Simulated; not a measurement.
# O7Sc2Si2, PBEsol: a self-consistent calculation at fixed positions

Program: an electronic-structure code (development build), plane waves with its own PAW datasets. The cell is strained, with displaced atoms. It was generated, and needn't be a real material.

## Input

Lengths are in Å, energies in eV and positions fractional. Keys for the starting density, mixing and convergence are left out.

```yaml
crystal:
  lattice:
    - [3.378899, 4.192125, 0.156293]
    - [3.418888, -4.222726, -0.113699]
    - [1.051905, -0.149943, -4.732527]
  atoms:
    - { symbol: O, position: [0.390973, 0.077645, 0.786646] }
    - { symbol: O, position: [0.914672, 0.5966, 0.219156] }
    - { symbol: O, position: [0.603568, 0.923962, 0.213457] }
    - { symbol: O, position: [0.080559, 0.396471, 0.788963] }
    - { symbol: O, position: [0.990977, 0.000345, 0.500385] }
    - { symbol: O, position: [0.392032, 0.397273, 0.290242] }
    - { symbol: O, position: [0.610539, 0.605168, 0.719668] }
    - { symbol: Sc, position: [0.315981, 0.697615, 0.997632] }
    - { symbol: Sc, position: [0.688044, 0.304497, 0.0038] }
    - { symbol: Si, position: [0.226205, 0.226272, 0.593202] }
    - { symbol: Si, position: [0.769679, 0.768199, 0.406146] }
kpoints:
  mp_grid: { grid: [4, 4, 4], shift: [0.0, 0.0, 0.5] }
magnetization:
  spin_polarized: false
scf:
  occupations: { method: methfessel_paxton, width: 0.2045 }
  lower_state_search: "off"
hamiltonian:
  pseudopotentials: { kind: paw }
  xc: pbesol
basis:
  ecutwfc: 420
```

## Result

- Free energy: -9408.4864 eV per cell, -855.3169 eV per atom (its zero depends on the PAW datasets)
- Energy extrapolated to zero smearing: -9408.4864 eV per cell
- Valence electrons: 72
- k-points at the start of the run: 32
- Spin: not polarised

Electrons near each atom are the smooth valence density's integral over a sphere (radii in Å: O 0.95, Sc 1.40, Si 1.40). The spheres may overlap, only waves up to 11 Å⁻¹ are summed, and the values aren't ionic charges.

| Atom | Electrons |
|---|---|
| O 1 | 5.88 |
| O 2 | 5.77 |
| O 3 | 5.86 |
| O 4 | 5.75 |
| O 5 | 5.85 |
| O 6 | 5.82 |
| O 7 | 5.81 |
| Sc 8 | 9.70 |
| Sc 9 | 9.72 |
| Si 10 | 6.67 |
| Si 11 | 6.66 |

Long-wave Fourier components of the smooth valence density, as its integral over the cell times exp(-iG·r), in electrons:

| h k l | d, Å | Re | Im |
|---|---|---|---|
| 1 0 0 | 5.223 | -8.20 | 0.48 |
| 0 1 0 | 5.201 | -7.50 | -0.15 |
| 0 0 1 | 4.732 | 10.0 | -0.05 |
| 1 -1 0 | 4.201 | -0.67 | 0.30 |
| 0 1 1 | 3.920 | -2.43 | 0.22 |
| 1 0 1 | 3.751 | -2.62 | 0.01 |
| 1 1 0 | 3.322 | -0.97 | -0.56 |
| 1 0 -1 | 3.305 | -14.6 | -0.32 |
| 1 -1 -1 | 3.244 | -20.2 | -0.40 |
| 0 1 -1 | 3.191 | -12.4 | -0.17 |
| 1 -1 1 | 3.048 | -18.9 | 0.35 |
| 1 1 1 | 3.037 | 16.5 | -0.90 |
| 2 0 0 | 2.612 | 2.95 | 0.81 |
| 0 2 0 | 2.600 | 3.76 | 0.09 |

This state isn't known to be the ground state.
